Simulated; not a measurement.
# PbOYb3, a composed functional: a self-consistent calculation at fixed positions

Program: an electronic-structure code (development build), plane waves with its own PAW datasets. The cell is strained, with displaced atoms. It was generated, and needn't be a real material.

## Input

Lengths are in Å, energies in eV and positions fractional. Keys for the starting density, mixing and convergence are left out.

```yaml
crystal:
  lattice:
    - [4.789948, -0.09449, -0.108338]
    - [-0.09449, 4.545568, -0.042194]
    - [-0.108338, -0.042194, 4.749312]
  atoms:
    - { symbol: Pb, position: [0.985759, 0.999785, 0.008286] }
    - { symbol: O, position: [0.526613, 0.503036, 0.480303] }
    - { symbol: Yb, position: [0.998737, 0.526769, 0.488956] }
    - { symbol: Yb, position: [0.489315, 0.006474, 0.485425] }
    - { symbol: Yb, position: [0.49783, 0.492707, 0.01032] }
kpoints:
  mp_grid: { grid: [4, 4, 4], shift: [0.5, 0.5, 0.0] }
magnetization:
  spin_polarized: false
scf:
  occupations: { method: cold, width: 0.0117 }
  lower_state_search: "off"
hamiltonian:
  pseudopotentials: { kind: paw }
  xc: { exchange: slater, correlation: pbe }
basis:
  ecutwfc: 420
```

## Result

- Free energy: -52495.6855 eV per cell, -10499.1371 eV per atom (its zero depends on the PAW datasets)
- Energy extrapolated to zero smearing: -52495.6857 eV per cell
- Valence electrons: 92
- k-points at the start of the run: 32
- Spin: not polarised

Electrons near each atom are the smooth valence density's integral over a sphere (radii in Å: Pb 1.40, O 0.95, Yb 1.40). The spheres may overlap, only waves up to 11 Å⁻¹ are summed, and the values aren't ionic charges.

| Atom | Electrons |
|---|---|
| Pb 1 | 12.21 |
| O 2 | 5.65 |
| Yb 3 | 22.21 |
| Yb 4 | 22.26 |
| Yb 5 | 22.22 |

Long-wave Fourier components of the smooth valence density, as its integral over the cell times exp(-iG·r), in electrons:

| h k l | d, Å | Re | Im |
|---|---|---|---|
| 1 0 0 | 4.783 | -14.7 | 0.39 |
| 0 0 1 | 4.745 | -14.6 | -5.79 |
| 0 1 0 | 4.542 | -14.4 | 1.73 |
| 1 0 -1 | 3.449 | -4.56 | -0.92 |
| 1 -1 0 | 3.364 | -4.12 | -5.49 |
| 0 1 -1 | 3.314 | -4.73 | -3.96 |
| 1 0 1 | 3.294 | -4.59 | 2.40 |
| 0 1 1 | 3.250 | -4.56 | -2.15 |
| 1 1 0 | 3.228 | -4.39 | 3.16 |
| 1 -1 -1 | 2.767 | 49.5 | 4.51 |
| 1 1 -1 | 2.727 | 48.5 | -0.39 |
| 1 -1 1 | 2.721 | 48.0 | 5.66 |
| 1 1 1 | 2.615 | 47.2 | 0.82 |
| 2 0 0 | 2.392 | 51.1 | 2.25 |

This state isn't known to be the ground state.
